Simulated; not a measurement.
# CoCl2, r2SCAN: a self-consistent calculation at fixed positions

Program: an electronic-structure code (development build), plane waves with its own PAW datasets. The cell is a known structure type with other elements put in, at an estimated volume. It was generated, and needn't be a real material.

## Input

Lengths are in Å, energies in eV and positions fractional. Keys for the starting density, mixing and convergence are left out.

```yaml
crystal:
  lattice:
    - [3.60526383, 0.0, 0.0]
    - [-1.80263141, 3.1222507, 0.0]
    - [-1.80263141, 1.04074655, 5.8387636]
  atoms:
    - { symbol: Co, position: [0.0, 0.0, 0.0] }
    - { symbol: Cl, position: [0.58833, 0.41167, 0.765] }
    - { symbol: Cl, position: [0.41167, 0.58833, 0.235] }
kpoints:
  mp_grid: { grid: [6, 6, 3], shift: [0.5, 0.5, 0.0] }
magnetization:
  spin_polarized: false
scf:
  occupations: { method: fermi_dirac, width: 0.0193 }
  lower_state_search: "off"
hamiltonian:
  pseudopotentials: { kind: paw }
  xc: r2scan
basis:
  ecutwfc: 500
```

## Result

- Free energy: -7299.7705 eV per cell, -2433.2568 eV per atom (its zero depends on the PAW datasets)
- Energy extrapolated to zero smearing: -7299.7646 eV per cell
- Valence electrons: 31
- k-points at the start of the run: 33
- Spin: not polarised

Electrons near each atom are the smooth valence density's integral over a sphere (radii in Å: Co 1.39, Cl 1.28). The spheres may overlap, only waves up to 11 Å⁻¹ are summed, and the values aren't ionic charges.

| Atom | Electrons |
|---|---|
| Co 1 | 16.13 |
| Cl 2 | 6.19 |
| Cl 3 | 6.19 |

Long-wave Fourier components of the smooth valence density, as its integral over the cell times exp(-iG·r), in electrons:

| h k l | d, Å | Re | Im |
|---|---|---|---|
| 0 0 1 | 5.839 | 16.5 | 0.00 |
| 0 1 0 | 3.074 | 6.56 | 0.00 |
| 1 -1 -1 | 3.074 | 6.56 | 0.00 |
| 1 0 0 | 3.074 | 6.56 | 0.00 |
| 0 1 1 | 2.941 | 15.3 | 0.00 |
| 1 0 -1 | 2.941 | 15.3 | 0.00 |
| 1 -1 0 | 2.941 | 15.4 | 0.00 |
| 0 0 2 | 2.919 | 5.84 | 0.00 |
| 0 1 -1 | 2.542 | 8.22 | 0.00 |
| 1 0 1 | 2.542 | 8.22 | 0.00 |
| 1 -1 -2 | 2.542 | 8.21 | 0.00 |
| 0 1 2 | 2.331 | 14.8 | 0.00 |
| 1 0 -2 | 2.331 | 14.8 | 0.00 |
| 1 -1 1 | 2.331 | 14.8 | 0.00 |

This state isn't known to be the ground state.
